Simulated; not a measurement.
# K4Cu4O4, LDA: a self-consistent calculation at fixed positions

Program: an electronic-structure code (development build), plane waves with its own PAW datasets. The cell matches entry 1535585 of the Crystallography Open Database, at 0.992 times its volume per atom.

## Input

Lengths are in Å, energies in eV and positions fractional. Keys for the starting density, mixing and convergence are left out.

```yaml
crystal:
  lattice:
    - [-4.66253799, 4.66253799, 2.71274937]
    - [4.66253799, -4.66253799, 2.71274937]
    - [4.66253799, 4.66253799, -2.71274937]
  atoms:
    - { symbol: K, position: [0.7484, 0.9354, 0.187] }
    - { symbol: K, position: [0.0646, 0.2516, 0.813] }
    - { symbol: K, position: [0.7484, 0.5614, 0.813] }
    - { symbol: K, position: [0.4386, 0.2516, 0.187] }
    - { symbol: Cu, position: [0.1103, 0.6103, 0.2206] }
    - { symbol: Cu, position: [0.3897, 0.6103, 0.5] }
    - { symbol: Cu, position: [0.3897, 0.8897, 0.7794] }
    - { symbol: Cu, position: [0.1103, 0.8897, 0.5] }
    - { symbol: O, position: [0.2258, 0.0038, 0.778] }
    - { symbol: O, position: [0.9962, 0.7742, 0.222] }
    - { symbol: O, position: [0.2258, 0.4478, 0.222] }
    - { symbol: O, position: [0.5522, 0.7742, 0.778] }
kpoints:
  mp_grid: { grid: [4, 4, 3], shift: [0.0, 0.0, 0.5] }
magnetization:
  spin_polarized: false
scf:
  occupations: { method: fermi_dirac }
  lower_state_search: "off"
hamiltonian:
  pseudopotentials: { kind: paw }
  xc: lda
basis:
  ecutwfc: 420
```

## Result

- Free energy: -34430.6050 eV per cell, -2869.2171 eV per atom (its zero depends on the PAW datasets)
- Energy extrapolated to zero smearing: -34430.6047 eV per cell
- Valence electrons: 136
- k-points at the start of the run: 17
- Spin: not polarised

Electrons near each atom are the smooth valence density's integral over a sphere (radii in Å: K 1.40, Cu 1.40, O 0.95). The spheres may overlap, only waves up to 11 Å⁻¹ are summed, and the values aren't ionic charges.

| Atom | Electrons |
|---|---|
| K 1 | 7.84 |
| K 2 | 7.84 |
| K 3 | 7.84 |
| K 4 | 7.84 |
| Cu 5 | 19.11 |
| Cu 6 | 19.11 |
| Cu 7 | 19.11 |
| Cu 8 | 19.11 |
| O 9 | 5.63 |
| O 10 | 5.63 |
| O 11 | 5.63 |
| O 12 | 5.63 |

Long-wave Fourier components of the smooth valence density, as its integral over the cell times exp(-iG·r), in electrons:

| h k l | d, Å | Re | Im |
|---|---|---|---|
| 0 0 1 | 6.594 | -13.1 | 0.00 |
| 1 -1 0 | 6.594 | -13.1 | 0.00 |
| 0 1 0 | 4.689 | 1.77 | 43.6 |
| 0 1 -1 | 4.689 | 1.77 | -43.6 |
| 1 0 0 | 4.689 | 1.77 | -43.6 |
| 1 0 -1 | 4.689 | 1.77 | 43.6 |
| 1 -1 1 | 4.662 | -7.69 | 0.00 |
| 1 -1 -1 | 4.662 | -7.69 | 0.00 |
| 0 1 1 | 3.306 | -1.05 | 5.62 |
| 0 1 -2 | 3.306 | -1.05 | -5.62 |
| 1 0 1 | 3.306 | -1.05 | -5.62 |
| 1 0 -2 | 3.306 | -1.05 | 5.62 |
| 1 -2 0 | 3.306 | -1.05 | -5.62 |
| 1 -2 1 | 3.306 | -1.06 | 5.62 |

This state isn't known to be the ground state.
